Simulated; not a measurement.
# FeSnRu2, BLYP +U: a self-consistent calculation at fixed positions

Program: an electronic-structure code (development build), plane waves with its own PAW datasets. The cell is strained, with displaced atoms. It was generated, and needn't be a real material.

## Input

Lengths are in Å, energies in eV and positions fractional. Keys for the starting density, mixing and convergence are left out.

```yaml
crystal:
  lattice:
    - [0.00056, 3.132207, 3.131145]
    - [3.136037, 0.003015, 3.128691]
    - [3.140093, 3.133808, -0.001041]
  atoms:
    - { symbol: Fe, position: [0.052389, 0.96168, 0.977342] }
    - { symbol: Sn, position: [0.466928, 0.543981, 0.462575] }
    - { symbol: Ru, position: [0.293243, 0.197292, 0.267005] }
    - { symbol: Ru, position: [0.794009, 0.757217, 0.740756] }
kpoints:
  mp_grid: { grid: [5, 5, 5], shift: [0.0, 0.0, 0.5] }
magnetization:
  spin_polarized: false
scf:
  occupations: { method: fermi_dirac }
  lower_state_search: "off"
hamiltonian:
  pseudopotentials: { kind: paw }
  xc: blyp
  hubbard:
    projectors: all-electron-ortho-atomic
    sites: [{ species: Fe, l: d, u_eff: 3.29 }]
basis:
  ecutwfc: 420
```

## Result

- Free energy: -22308.4279 eV per cell, -5577.1070 eV per atom (its zero depends on the PAW datasets)
- Energy extrapolated to zero smearing: -22308.4029 eV per cell
- Valence electrons: 62
- k-points at the start of the run: 63
- Spin: not polarised

Electrons near each atom are the smooth valence density's integral over a sphere (radii in Å: Fe 1.40, Sn 1.40, Ru 1.40). The spheres may overlap, only waves up to 11 Å⁻¹ are summed, and the values aren't ionic charges.

| Atom | Electrons |
|---|---|
| Fe 1 | 15.71 |
| Sn 2 | 12.78 |
| Ru 3 | 15.28 |
| Ru 4 | 15.25 |

Eigenvalues of the Hubbard occupation matrices (for one spin):

- Fe 1 3d: 0.38 0.50 0.57 0.97 0.98

Long-wave Fourier components of the smooth valence density, as the integral over the cell of the density times exp(-iG·r), in electrons:

| h k l | d, Å | Re | Im |
|---|---|---|---|
| 0 0 1 | 3.620 | 1.43 | -0.36 |
| 1 1 1 | 3.619 | 0.87 | -0.50 |
| 1 0 0 | 3.618 | 2.76 | -6.03 |
| 0 1 0 | 3.614 | 7.37 | 6.18 |
| 0 1 1 | 3.138 | -0.52 | 1.68 |
| 1 0 1 | 3.131 | 0.05 | 7.43 |
| 1 1 0 | 3.130 | 0.57 | 0.97 |
| 1 1 2 | 2.218 | 27.9 | 1.70 |
| 1 0 -1 | 2.217 | 27.3 | -7.71 |
| 1 2 1 | 2.215 | 27.7 | 1.89 |
| 1 -1 0 | 2.215 | 25.2 | -7.64 |
| 2 1 1 | 2.214 | 26.6 | -5.95 |
| 0 1 -1 | 2.213 | 27.2 | 0.19 |
| 0 1 2 | 1.893 | 1.86 | 3.09 |

This state isn't known to be the ground state. Spin polarisation was switched off, and a magnetic state may lie much lower.
